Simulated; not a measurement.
# Tl2Yb2, r2SCAN: a self-consistent calculation at fixed positions

Program: an electronic-structure code (development build), plane waves with its own PAW datasets. The cell is a crystal's, with a point defect. It was generated, and needn't be a real material.

## Input

Lengths are in Å, energies in eV and positions fractional. Keys for the starting density, mixing and convergence are left out.

```yaml
crystal:
  lattice:
    - [7.650553, -0.005686, -0.023796]
    - [-0.002843, 3.806992, 0.000308]
    - [-0.011898, 0.000308, 3.811617]
  atoms:
    - { symbol: Tl, position: [0.232393, 0.542831, 0.4153] }
    - { symbol: Yb, position: [0.766259, 0.506421, 0.575416] }
    - { symbol: Yb, position: [0.998059, 0.058632, 0.940482] }
    - { symbol: Tl, position: [0.463126, 0.989839, 0.008955] }
kpoints:
  mp_grid: { grid: [3, 5, 5], shift: [0.0, 0.0, 0.0] }
magnetization:
  spin_polarized: false
scf:
  occupations: { method: fermi_dirac, width: 0.0229 }
  lower_state_search: standard
hamiltonian:
  pseudopotentials: { kind: paw }
  xc: r2scan
basis:
  ecutwfc: 500
```

## Result

- Free energy: -50528.6922 eV per cell, -12632.1731 eV per atom (its zero depends on the PAW datasets)
- Energy extrapolated to zero smearing: -50528.6895 eV per cell
- Valence electrons: 74
- k-points at the start of the run: 38
- Spin: not polarised

Electrons near each atom are the smooth valence density's integral over a sphere (radii in Å: Tl 1.40, Yb 1.40). The spheres may overlap, only waves up to 11 Å⁻¹ are summed, and the values aren't ionic charges.

| Atom | Electrons |
|---|---|
| Tl 1 | 11.39 |
| Yb 2 | 22.10 |
| Yb 3 | 22.15 |
| Tl 4 | 11.33 |

Long-wave Fourier components of the smooth valence density, as its integral over the cell times exp(-iG·r), in electrons:

| h k l | d, Å | Re | Im |
|---|---|---|---|
| 1 0 0 | 7.650 | 14.6 | 8.21 |
| 2 0 0 | 3.825 | -0.29 | 6.23 |
| 0 0 1 | 3.812 | 1.97 | 10.4 |
| 0 1 0 | 3.807 | -0.91 | -3.09 |
| 1 0 -1 | 3.420 | 18.5 | -17.7 |
| 1 -1 0 | 3.410 | 4.52 | -4.99 |
| 1 1 0 | 3.406 | 7.64 | -18.0 |
| 1 0 1 | 3.403 | -5.76 | -3.18 |
| 2 0 -1 | 2.708 | 40.5 | -0.05 |
| 2 -1 0 | 2.700 | 40.4 | 8.59 |
| 2 1 0 | 2.696 | 40.7 | -6.17 |
| 0 1 1 | 2.694 | 40.7 | -5.82 |
| 0 1 -1 | 2.693 | 35.4 | -7.54 |
| 2 0 1 | 2.692 | 36.1 | 2.88 |

This state isn't known to be the ground state.
